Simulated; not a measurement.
# Na4I2Pb2, PBE: a self-consistent calculation at fixed positions

Program: an electronic-structure code (development build), plane waves with its own PAW datasets. The cell is a known structure type with other elements put in, at an estimated volume. It was generated, and needn't be a real material.

## Input

Lengths are in Å, energies in eV and positions fractional. Keys for the starting density, mixing and convergence are left out.

```yaml
crystal:
  lattice:
    - [7.268778, 0.0, 0.0]
    - [0.0, 4.457687, 0.0]
    - [4.0e-05, 0.0, 7.515716]
  atoms:
    - { symbol: Na, position: [0.53302, 0.0, 0.74363] }
    - { symbol: Na, position: [0.99824, 0.5, 0.75634] }
    - { symbol: Na, position: [0.53302, 0.0, 0.25638] }
    - { symbol: Na, position: [0.99824, 0.5, 0.24366] }
    - { symbol: I, position: [0.17386, 0.0, 0.5] }
    - { symbol: I, position: [0.357, 0.5, 0.0] }
    - { symbol: Pb, position: [0.68091, 0.5, 0.5] }
    - { symbol: Pb, position: [0.85072, 0.0, 0.0] }
kpoints:
  mp_grid: { grid: [3, 4, 3], shift: [0.5, 0.0, 0.5] }
magnetization:
  spin_polarized: false
scf:
  occupations: { method: gaussian, width: 0.0914 }
  lower_state_search: "off"
hamiltonian:
  pseudopotentials: { kind: paw }
  xc: pbe
basis:
  ecutwfc: 420
```

## Result

- Free energy: -44786.5546 eV per cell, -5598.3193 eV per atom (its zero depends on the PAW datasets)
- Energy extrapolated to zero smearing: -44786.5421 eV per cell
- Valence electrons: 98
- k-points at the start of the run: 15
- Spin: not polarised

Electrons near each atom are the smooth valence density's integral over a sphere (radii in Å: Na 1.40, I 1.40, Pb 1.40). The spheres may overlap, only waves up to 11 Å⁻¹ are summed, and the values aren't ionic charges.

| Atom | Electrons |
|---|---|
| Na 1 | 8.32 |
| Na 2 | 8.32 |
| Na 3 | 8.32 |
| Na 4 | 8.32 |
| I 5 | 15.12 |
| I 6 | 15.12 |
| Pb 7 | 12.00 |
| Pb 8 | 12.00 |

Long-wave Fourier components of the smooth valence density, as its integral over the cell times exp(-iG·r), in electrons:

| h k l | d, Å | Re | Im |
|---|---|---|---|
| 1 0 0 | 7.269 | -0.02 | -0.80 |
| 1 0 1 | 5.225 | -2.78 | 0.24 |
| 1 0 -1 | 5.225 | -2.78 | 0.24 |
| 0 1 1 | 3.834 | -7.07 | 0.00 |
| 0 1 -1 | 3.834 | -7.07 | 0.00 |
| 1 1 0 | 3.800 | -6.19 | 0.62 |
| 1 -1 0 | 3.800 | -6.19 | 0.62 |
| 0 0 2 | 3.758 | 13.5 | 0.00 |
| 2 0 0 | 3.634 | 9.24 | -1.84 |
| 1 1 1 | 3.391 | 3.23 | 32.8 |
| 1 -1 1 | 3.391 | 3.23 | 32.8 |
| 1 1 -1 | 3.391 | 3.23 | 32.8 |
| 1 -1 -1 | 3.391 | 3.23 | 32.8 |
| 1 0 2 | 3.338 | -0.69 | -7.42 |

This state isn't known to be the ground state.
